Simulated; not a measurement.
# Rh4La2, a composed functional: a self-consistent calculation at fixed positions

Program: an electronic-structure code (development build), plane waves with its own PAW datasets. The cell is a known structure type with other elements put in, at an estimated volume. It was generated, and needn't be a real material.

## Input

Lengths are in Å, energies in eV and positions fractional. Keys for the starting density, mixing and convergence are left out.

```yaml
crystal:
  lattice:
    - [0.0, 3.84091242, 3.84091242]
    - [3.84091242, 0.0, 3.84091242]
    - [3.84091242, 3.84091242, 0.0]
  atoms:
    - { symbol: Rh, position: [0.625, 0.625, 0.625], spin: 0.7 }
    - { symbol: Rh, position: [0.125, 0.625, 0.625], spin: -0.7 }
    - { symbol: Rh, position: [0.625, 0.625, 0.125], spin: 0.7 }
    - { symbol: Rh, position: [0.625, 0.125, 0.625], spin: -0.7 }
    - { symbol: La, position: [0.0, 0.0, 0.0], spin: 0.0 }
    - { symbol: La, position: [0.25, 0.25, 0.25], spin: 0.0 }
  symmetry: { detect: false, time_reversal: true }
kpoints:
  mp_grid: { grid: [2, 2, 2], shift: [0, 0, 0] }
magnetization:
  spin_polarized: true
scf:
  occupations: { method: fermi_dirac }
hamiltonian:
  pseudopotentials: { kind: paw }
  xc:
    exchange: hjs_pbesol
    correlation: pbesol
    exx: { coeff: 0.234, omega: 0.206 }
basis:
  ecutwfc: 420
```

## Result

The hybrid ran on the mesh above. Its free energy and density were then corrected to a 4×4×4 mesh, by adding the change that a PBEsol run showed between the two meshes.

- Free energy: -37807.4081 eV per cell, -6301.2347 eV per atom (its zero depends on the PAW datasets)
- Valence electrons: 90
- k-points at the start of the run: 8
- Spin: collinear
- Total spin moment of the cell: about -0.5 μB

Electrons near each atom are the smooth valence density's integral over a sphere (radii in Å: Rh 1.40, La 1.40). The spheres may overlap, only waves up to 11 Å⁻¹ are summed, and the values aren't ionic charges. The spin moments are the program's own, from other spheres that don't overlap.

| Atom | Electrons | Spin moment, μB |
|---|---|---|
| Rh 1 | 16.37 | -0.03 |
| Rh 2 | 16.35 | -0.23 |
| Rh 3 | 16.37 | -0.03 |
| Rh 4 | 16.35 | -0.23 |
| La 5 | 8.28 | 0.02 |
| La 6 | 8.28 | 0.02 |

Long-wave Fourier components of the smooth valence density, as its integral over the cell times exp(-iG·r), in electrons:

| h k l | d, Å | Re | Im |
|---|---|---|---|
| 0 0 1 | 4.435 | -12.7 | 12.7 |
| 0 1 0 | 4.435 | -12.7 | 12.7 |
| 1 0 0 | 4.435 | -12.7 | 12.7 |
| 1 1 1 | 4.435 | -12.7 | -12.7 |
| 1 1 0 | 3.841 | 0.00 | -0.05 |
| 0 1 -1 | 2.716 | 6.42 | 0.00 |
| 1 0 -1 | 2.716 | 6.42 | 0.00 |
| 1 1 2 | 2.716 | 6.43 | 0.00 |
| 1 2 1 | 2.716 | 6.42 | 0.00 |
| 1 -1 0 | 2.716 | 6.43 | 0.00 |
| 2 1 1 | 2.716 | 6.42 | 0.00 |
| 0 1 2 | 2.316 | 13.9 | 13.9 |
| 0 2 1 | 2.316 | 13.9 | 13.9 |
| 1 0 2 | 2.316 | 13.9 | 13.9 |

This state isn't known to be the ground state.
